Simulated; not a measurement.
# Co3S2Sn2, PBE: a self-consistent calculation at fixed positions

Program: an electronic-structure code (development build), plane waves with its own PAW datasets. The cell is strained, with displaced atoms. It was generated, and needn't be a real material.

## Input

Lengths are in Å, energies in eV and positions fractional. Keys for the starting density, mixing and convergence are left out.

```yaml
crystal:
  lattice:
    - [2.671548, 4.635537, 0.007182]
    - [-2.711164, 4.658409, 0.022761]
    - [0.00048, -3.083858, 4.374675]
  atoms:
    - { symbol: Co, position: [0.996552, 0.003991, 0.494563] }
    - { symbol: Co, position: [0.493881, 0.991227, 0.489265] }
    - { symbol: Co, position: [0.993106, 0.482535, 0.499358] }
    - { symbol: S, position: [0.273525, 0.285803, 0.825212] }
    - { symbol: S, position: [0.706301, 0.732453, 0.141704] }
    - { symbol: Sn, position: [0.502344, 0.496722, 0.500249] }
    - { symbol: Sn, position: [0.005756, 0.000468, 0.009775] }
kpoints:
  mp_grid: { grid: [4, 4, 4], shift: [0.0, 0.5, 0.5] }
magnetization:
  spin_polarized: false
scf:
  occupations: { method: fermi_dirac }
  lower_state_search: "off"
hamiltonian:
  pseudopotentials: { kind: paw }
  xc: pbe
basis:
  ecutwfc: 420
```

## Result

- Free energy: -29233.1404 eV per cell, -4176.1629 eV per atom (its zero depends on the PAW datasets)
- Energy extrapolated to zero smearing: -29233.0594 eV per cell
- Valence electrons: 91
- k-points at the start of the run: 32
- Spin: not polarised

Electrons near each atom are the smooth valence density's integral over a sphere (radii in Å: Co 1.39, S 1.32, Sn 1.40). The spheres may overlap, only waves up to 11 Å⁻¹ are summed, and the values aren't ionic charges.

| Atom | Electrons |
|---|---|
| Co 1 | 17.22 |
| Co 2 | 17.25 |
| Co 3 | 17.27 |
| S 4 | 5.81 |
| S 5 | 5.56 |
| Sn 6 | 12.32 |
| Sn 7 | 12.29 |

Long-wave Fourier components of the smooth valence density, as its integral over the cell times exp(-iG·r), in electrons:

| h k l | d, Å | Re | Im |
|---|---|---|---|
| 0 1 0 | 4.417 | 13.4 | -1.35 |
| 0 0 1 | 4.385 | -39.5 | -1.72 |
| 1 0 0 | 4.374 | 12.9 | 0.06 |
| 1 1 -1 | 4.373 | 12.9 | 3.43 |
| 1 1 0 | 3.807 | -1.02 | -3.89 |
| 0 1 -1 | 3.796 | -1.14 | 4.32 |
| 1 0 -1 | 3.795 | -1.26 | -0.39 |
| 0 1 1 | 2.700 | 5.92 | -0.39 |
| 1 2 -1 | 2.695 | 7.30 | -1.67 |
| 1 -1 0 | 2.691 | 6.90 | 1.57 |
| 1 0 1 | 2.681 | 5.58 | -0.27 |
| 1 1 -2 | 2.676 | 5.73 | -2.05 |
| 2 1 -1 | 2.675 | 6.64 | 1.39 |
| 1 2 0 | 2.305 | 12.0 | 0.41 |

This state isn't known to be the ground state.
